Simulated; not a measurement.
# Ru2IrC6N6, r2SCAN: a self-consistent calculation at fixed positions

Program: an electronic-structure code (development build), plane waves with its own PAW datasets. The cell is a known structure type with other elements put in, at an estimated volume. It was generated, and needn't be a real material.

## Input

Lengths are in Å, energies in eV and positions fractional. Keys for the starting density, mixing and convergence are left out.

```yaml
crystal:
  lattice:
    - [0.0, 5.049549, 5.049549]
    - [5.049549, 0.0, 5.049549]
    - [5.049549, 5.049549, 0.0]
  atoms:
    - { symbol: Ru, position: [0.5, 0.5, 0.5] }
    - { symbol: Ru, position: [0.25, 0.25, 0.25] }
    - { symbol: Ir, position: [0.0, 0.0, 0.0] }
    - { symbol: C, position: [0.81, 0.19, 0.19] }
    - { symbol: C, position: [0.81, 0.19, 0.81] }
    - { symbol: C, position: [0.19, 0.81, 0.81] }
    - { symbol: C, position: [0.19, 0.81, 0.19] }
    - { symbol: C, position: [0.81, 0.81, 0.19] }
    - { symbol: C, position: [0.19, 0.19, 0.81] }
    - { symbol: "N", position: [0.69, 0.31, 0.31] }
    - { symbol: "N", position: [0.69, 0.31, 0.69] }
    - { symbol: "N", position: [0.31, 0.69, 0.69] }
    - { symbol: "N", position: [0.31, 0.69, 0.31] }
    - { symbol: "N", position: [0.69, 0.69, 0.31] }
    - { symbol: "N", position: [0.31, 0.31, 0.69] }
kpoints:
  mp_grid: { grid: [3, 3, 3], shift: [0.0, 0.0, 0.0] }
magnetization:
  spin_polarized: false
scf:
  occupations: { method: cold, width: 0.1503 }
  lower_state_search: "off"
hamiltonian:
  pseudopotentials: { kind: paw }
  xc: r2scan
basis:
  ecutwfc: 500
```

## Result

- Free energy: -27537.4700 eV per cell, -1835.8313 eV per atom (its zero depends on the PAW datasets)
- Energy extrapolated to zero smearing: -27537.4518 eV per cell
- Valence electrons: 103
- k-points at the start of the run: 4
- Spin: not polarised

Electrons near each atom are the smooth valence density's integral over a sphere (radii in Å: Ru 1.40, Ir 1.40, C 1.06, N 1.02). The spheres may overlap, only waves up to 11 Å⁻¹ are summed, and the values aren't ionic charges.

| Atom | Electrons |
|---|---|
| Ru 1 | 16.48 |
| Ru 2 | 14.41 |
| Ir 3 | 17.48 |
| C 4 | 4.60 |
| C 5 | 4.60 |
| C 6 | 4.60 |
| C 7 | 4.60 |
| C 8 | 4.60 |
| C 9 | 4.60 |
| N 10 | 5.36 |
| N 11 | 5.36 |
| N 12 | 5.36 |
| N 13 | 5.36 |
| N 14 | 5.36 |
| N 15 | 5.36 |

Long-wave Fourier components of the smooth valence density, as its integral over the cell times exp(-iG·r), in electrons:

| h k l | d, Å | Re | Im |
|---|---|---|---|
| 0 0 1 | 5.831 | -1.68 | -13.6 |
| 0 1 0 | 5.831 | -1.68 | -13.6 |
| 1 0 0 | 5.831 | -1.68 | -13.6 |
| 1 1 1 | 5.831 | -1.68 | 13.6 |
| 0 1 1 | 5.050 | 33.1 | 0.00 |
| 1 0 1 | 5.050 | 33.1 | 0.00 |
| 1 1 0 | 5.050 | 33.1 | 0.00 |
| 0 1 -1 | 3.571 | 27.5 | 0.00 |
| 1 0 -1 | 3.571 | 27.5 | 0.00 |
| 1 1 2 | 3.571 | 27.5 | 0.00 |
| 1 -1 0 | 3.571 | 27.5 | 0.00 |
| 1 2 1 | 3.571 | 27.5 | 0.00 |
| 2 1 1 | 3.571 | 27.5 | 0.00 |
| 0 1 2 | 3.045 | 0.79 | 9.83 |

This state isn't known to be the ground state.
